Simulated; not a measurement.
# S16Ba4Er3Ho, a composed functional: a self-consistent calculation at fixed positions

Program: an electronic-structure code (development build), plane waves with its own PAW datasets. The cell is a crystal's, with a point defect. It was generated, and needn't be a real material.

## Input

Lengths are in Å, energies in eV and positions fractional. Keys for the starting density, mixing and convergence are left out.

```yaml
crystal:
  lattice:
    - [0.138196, 7.945881, -0.014784]
    - [8.491557, -1.837222, -0.051818]
    - [1.968087, 0.048776, -8.05854]
  atoms:
    - { symbol: S, position: [0.214054, 0.025979, 0.514634] }
    - { symbol: S, position: [0.728441, 0.011117, 0.525084] }
    - { symbol: S, position: [0.335163, 0.368822, 0.683188] }
    - { symbol: S, position: [0.855015, 0.360602, 0.686403] }
    - { symbol: S, position: [0.170716, 0.656683, 0.291576] }
    - { symbol: S, position: [0.6516, 0.643643, 0.322052] }
    - { symbol: S, position: [0.015146, 0.997206, 0.986172] }
    - { symbol: S, position: [0.518971, 0.012122, 0.006287] }
    - { symbol: S, position: [0.181003, 0.66005, 0.860953] }
    - { symbol: S, position: [0.66095, 0.653126, 0.88536] }
    - { symbol: S, position: [0.352945, 0.358575, 0.146055] }
    - { symbol: S, position: [0.86549, 0.360107, 0.123317] }
    - { symbol: Ba, position: [0.06606, 0.284542, 0.430708] }
    - { symbol: Ba, position: [0.569725, 0.271623, 0.468689] }
    - { symbol: Ba, position: [0.432075, 0.73148, 0.579021] }
    - { symbol: Ba, position: [0.9477, 0.732991, 0.560902] }
    - { symbol: S, position: [0.238077, 0.019461, 0.786417] }
    - { symbol: S, position: [0.749204, 0.062792, 0.76185] }
    - { symbol: S, position: [0.230238, 0.972115, 0.192604] }
    - { symbol: S, position: [0.706893, 0.964008, 0.211274] }
    - { symbol: Er, position: [0.079673, 0.34745, 0.896101] }
    - { symbol: Er, position: [0.592404, 0.335599, 0.88149] }
    - { symbol: Ho, position: [0.406977, 0.671708, 0.068559] }
    - { symbol: Er, position: [0.921302, 0.708478, 0.070074] }
kpoints:
  mp_grid: { grid: [3, 2, 3], shift: [0.5, 0.5, 0.5] }
magnetization:
  spin_polarized: false
scf:
  occupations: { method: fermi_dirac }
  lower_state_search: "off"
hamiltonian:
  pseudopotentials: { kind: paw }
  xc:
    exchange: { pbe: { weight: 1.0, kappa: 1.077, mu: 0.1826 } }
    correlation: lyp
total_charge: 1
basis:
  ecutwfc: 420
```

## Result

- Free energy: -85397.2169 eV per cell, -3558.2174 eV per atom (its zero depends on the PAW datasets)
- Energy extrapolated to zero smearing: -85395.9654 eV per cell
- Valence electrons: 222
- k-points at the start of the run: 9
- Spin: not polarised

Electrons near each atom are the smooth valence density's integral over a sphere (radii in Å: S 1.32, Ba 1.40, Er 1.40, Ho 1.40). The spheres may overlap, only waves up to 11 Å⁻¹ are summed, and the values aren't ionic charges.

| Atom | Electrons |
|---|---|
| S 1 | 5.40 |
| S 2 | 5.49 |
| S 3 | 5.46 |
| S 4 | 5.54 |
| S 5 | 5.37 |
| S 6 | 5.29 |
| S 7 | 5.33 |
| S 8 | 5.25 |
| S 9 | 5.51 |
| S 10 | 5.47 |
| S 11 | 5.33 |
| S 12 | 5.35 |
| Ba 13 | 7.48 |
| Ba 14 | 7.46 |
| Ba 15 | 7.43 |
| Ba 16 | 7.40 |
| S 17 | 5.19 |
| S 18 | 5.29 |
| S 19 | 5.02 |
| S 20 | 5.07 |
| Er 21 | 20.11 |
| Er 22 | 20.04 |
| Ho 23 | 19.10 |
| Er 24 | 20.09 |

Long-wave Fourier components of the smooth valence density, as its integral over the cell times exp(-iG·r), in electrons:

| h k l | d, Å | Re | Im |
|---|---|---|---|
| 0 1 0 | 8.266 | -26.0 | 1.82 |
| 0 0 1 | 8.046 | 47.9 | 12.7 |
| 1 0 0 | 7.781 | 2.77 | -1.48 |
| 0 1 1 | 6.628 | 8.14 | 3.66 |
| 1 -1 0 | 6.345 | -2.14 | 0.92 |
| 1 0 1 | 5.771 | 0.56 | -2.70 |
| 1 0 -1 | 5.431 | 5.17 | -0.06 |
| 1 -1 -1 | 5.352 | -1.77 | 3.91 |
| 0 1 -1 | 5.171 | -54.2 | 14.5 |
| 1 1 0 | 5.167 | 4.64 | 4.61 |
| 1 1 1 | 4.786 | 2.58 | 6.09 |
| 1 -1 1 | 4.679 | 0.80 | -4.25 |
| 0 2 0 | 4.133 | -38.0 | 8.56 |
| 0 2 1 | 4.105 | -35.5 | 4.67 |

This state isn't known to be the ground state.
